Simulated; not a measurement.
# CoBr2, a composed functional: a self-consistent calculation at fixed positions

Program: an electronic-structure code (development build), plane waves with its own PAW datasets. The cell is a known structure type with other elements put in, at an estimated volume. It was generated, and needn't be a real material.

## Input

Lengths are in Å, energies in eV and positions fractional. Keys for the starting density, mixing and convergence are left out.

```yaml
crystal:
  lattice:
    - [3.770671, 0.0, 0.0]
    - [-1.885336, 3.265503, 0.0]
    - [-1.885336, 1.088501, 6.191411]
  atoms:
    - { symbol: Co, position: [0.0, 0.0, 0.0] }
    - { symbol: Br, position: [0.255, 0.745, 0.765] }
    - { symbol: Br, position: [0.745, 0.255, 0.235] }
kpoints:
  mp_grid: { grid: [6, 6, 3], shift: [0.0, 0.0, 0.0] }
magnetization:
  spin_polarized: false
scf:
  occupations: { method: gaussian, width: 0.0964 }
  lower_state_search: "off"
hamiltonian:
  pseudopotentials: { kind: paw }
  xc: { exchange: r2scan, correlation: pbe }
basis:
  ecutwfc: 500
```

## Result

- Free energy: -10716.3577 eV per cell, -3572.1192 eV per atom (its zero depends on the PAW datasets)
- Energy extrapolated to zero smearing: -10716.3365 eV per cell
- Valence electrons: 31
- k-points at the start of the run: 34
- Spin: not polarised

Electrons near each atom are the smooth valence density's integral over a sphere (radii in Å: Co 1.39, Br 1.40). The spheres may overlap, only waves up to 11 Å⁻¹ are summed, and the values aren't ionic charges.

| Atom | Electrons |
|---|---|
| Co 1 | 16.12 |
| Br 2 | 6.10 |
| Br 3 | 6.10 |

Long-wave Fourier components of the smooth valence density, as the integral over the cell of the density times exp(-iG·r), in electrons:

| h k l | d, Å | Re | Im |
|---|---|---|---|
| 0 0 1 | 6.191 | 16.6 | 0.00 |
| 1 0 0 | 3.216 | 12.7 | 0.00 |
| 0 1 0 | 3.216 | 12.7 | 0.00 |
| 1 -1 -1 | 3.216 | 12.7 | 0.00 |
| 0 0 2 | 3.096 | 6.86 | 0.00 |
| 1 0 -1 | 3.081 | 6.72 | 0.00 |
| 0 1 1 | 3.081 | 6.72 | 0.00 |
| 1 -1 0 | 3.081 | 6.72 | 0.00 |
| 1 0 1 | 2.671 | 16.1 | 0.00 |
| 0 1 -1 | 2.671 | 16.1 | 0.00 |
| 1 -1 -2 | 2.671 | 16.1 | 0.00 |
| 0 1 2 | 2.453 | 10.6 | 0.00 |
| 1 0 -2 | 2.453 | 10.6 | 0.00 |
| 1 -1 1 | 2.453 | 10.6 | 0.00 |

This state isn't known to be the ground state. Spin polarisation was switched off, and a magnetic state may lie much lower.
